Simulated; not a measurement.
# OH2, r2SCAN: a self-consistent calculation at fixed positions

Program: an electronic-structure code (development build), plane waves with its own PAW datasets. The system is an isolated atom, molecule or cluster in a periodic box.

## Input

Lengths are in Å, energies in eV and positions fractional. Keys for the starting density, mixing and convergence are left out.

```yaml
crystal:
  lattice:
    - [10.541883, 0.0, 0.0]
    - [0.0, 10.349746, 0.0]
    - [0.0, 0.0, 11.287906]
  atoms:
    - { symbol: O, position: [0.467591677, 0.502268919, 0.508161976] }
    - { symbol: H, position: [0.532408323, 0.523727771, 0.56331167] }
    - { symbol: H, position: [0.507820985, 0.476272229, 0.43668833] }
kpoints:
  mp_grid: { grid: [1, 1, 1], shift: [0.0, 0.0, 0.0] }
magnetization:
  spin_polarized: false
scf:
  occupations: { method: fermi_dirac }
  lower_state_search: "off"
hamiltonian:
  pseudopotentials: { kind: paw }
  xc: r2scan
basis:
  ecutwfc: 500
```

## Result

- Free energy: -600.3611 eV per cell, -200.1204 eV per atom (its zero depends on the PAW datasets)
- Energy extrapolated to zero smearing: -600.3611 eV per cell
- Valence electrons: 8
- k-points at the start of the run: 1
- Spin: not polarised

Electrons near each atom are the smooth valence density's integral over a sphere (radii in Å: O 0.95, H 0.66). The spheres may overlap, only waves up to 11 Å⁻¹ are summed, and the values aren't ionic charges.

| Atom | Electrons |
|---|---|
| O 1 | 6.01 |
| H 2 | 1.10 |
| H 3 | 1.10 |

Long-wave Fourier components of the smooth valence density, as its integral over the cell times exp(-iG·r), in electrons:

| h k l | d, Å | Re | Im |
|---|---|---|---|
| 0 0 1 | 11.288 | -7.69 | 0.33 |
| 1 0 0 | 10.542 | -7.60 | -1.14 |
| 0 1 0 | 10.350 | -7.70 | 0.09 |
| 1 0 1 | 7.705 | 7.34 | 0.81 |
| 1 0 -1 | 7.705 | 7.27 | 1.43 |
| 0 1 1 | 7.628 | 7.36 | -0.41 |
| 0 1 -1 | 7.628 | 7.46 | 0.23 |
| 1 1 0 | 7.385 | 7.33 | 1.02 |
| 1 -1 0 | 7.385 | 7.32 | 1.19 |
| 1 1 1 | 6.180 | -7.04 | -0.71 |
| 1 1 -1 | 6.180 | -7.07 | -1.29 |
| 1 -1 1 | 6.180 | -7.12 | -0.85 |
| 1 -1 -1 | 6.180 | -6.95 | -1.47 |
| 0 0 2 | 5.644 | 6.84 | -0.61 |

This state isn't known to be the ground state.
